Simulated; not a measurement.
# O2, PBE: a self-consistent calculation at fixed positions

Program: an electronic-structure code (development build), plane waves with its own PAW datasets. The system is an isolated atom, molecule or cluster in a periodic box.

## Input

Lengths are in Å, energies in eV and positions fractional. Keys for the starting density, mixing and convergence are left out.

```yaml
crystal:
  lattice:
    - [7.950432, 0.0, 0.0]
    - [0.0, 9.943977, 0.0]
    - [0.0, 0.0, 7.621062]
  atoms:
    - { symbol: O, position: [0.547498, 0.604833, 0.112659] }
    - { symbol: O, position: [0.592694, 0.71229, 0.243418] }
kpoints:
  mp_grid: { grid: [1, 1, 1], shift: [0.0, 0.0, 0.0] }
magnetization:
  spin_polarized: false
scf:
  occupations: { method: fermi_dirac }
  lower_state_search: "off"
hamiltonian:
  pseudopotentials: { kind: paw }
  xc: pbe
basis:
  ecutwfc: 420
```

## Result

- Free energy: -1127.5165 eV per cell, -563.7582 eV per atom (its zero depends on the PAW datasets)
- Energy extrapolated to zero smearing: -1127.3778 eV per cell
- Valence electrons: 12
- k-points at the start of the run: 1
- Spin: not polarised

Electrons near each atom are the smooth valence density's integral over a sphere (radii in Å: O 0.95). The spheres may overlap, only waves up to 11 Å⁻¹ are summed, and the values aren't ionic charges.

| Atom | Electrons |
|---|---|
| O 1 | 5.26 |
| O 2 | 5.26 |

Long-wave Fourier components of the smooth valence density, as its integral over the cell times exp(-iG·r), in electrons:

| h k l | d, Å | Re | Im |
|---|---|---|---|
| 0 1 0 | 9.944 | -5.94 | 9.18 |
| 1 0 0 | 7.950 | -10.2 | 4.79 |
| 0 0 1 | 7.621 | 4.53 | -9.32 |
| 1 1 0 | 6.210 | 1.30 | -9.65 |
| 1 -1 0 | 6.210 | 9.13 | 5.67 |
| 0 1 1 | 6.049 | 4.15 | 6.86 |
| 0 1 -1 | 6.049 | -10.8 | -1.33 |
| 1 0 1 | 5.502 | -0.11 | 9.12 |
| 1 0 -1 | 5.502 | -8.03 | -6.47 |
| 0 2 0 | 4.972 | -3.34 | -7.45 |
| 1 1 1 | 4.814 | -5.44 | -3.61 |
| 1 1 -1 | 4.814 | 9.79 | -3.22 |
| 1 -1 1 | 4.814 | 8.54 | -5.39 |
| 1 -1 -1 | 4.814 | -0.88 | 8.47 |

This state isn't known to be the ground state.
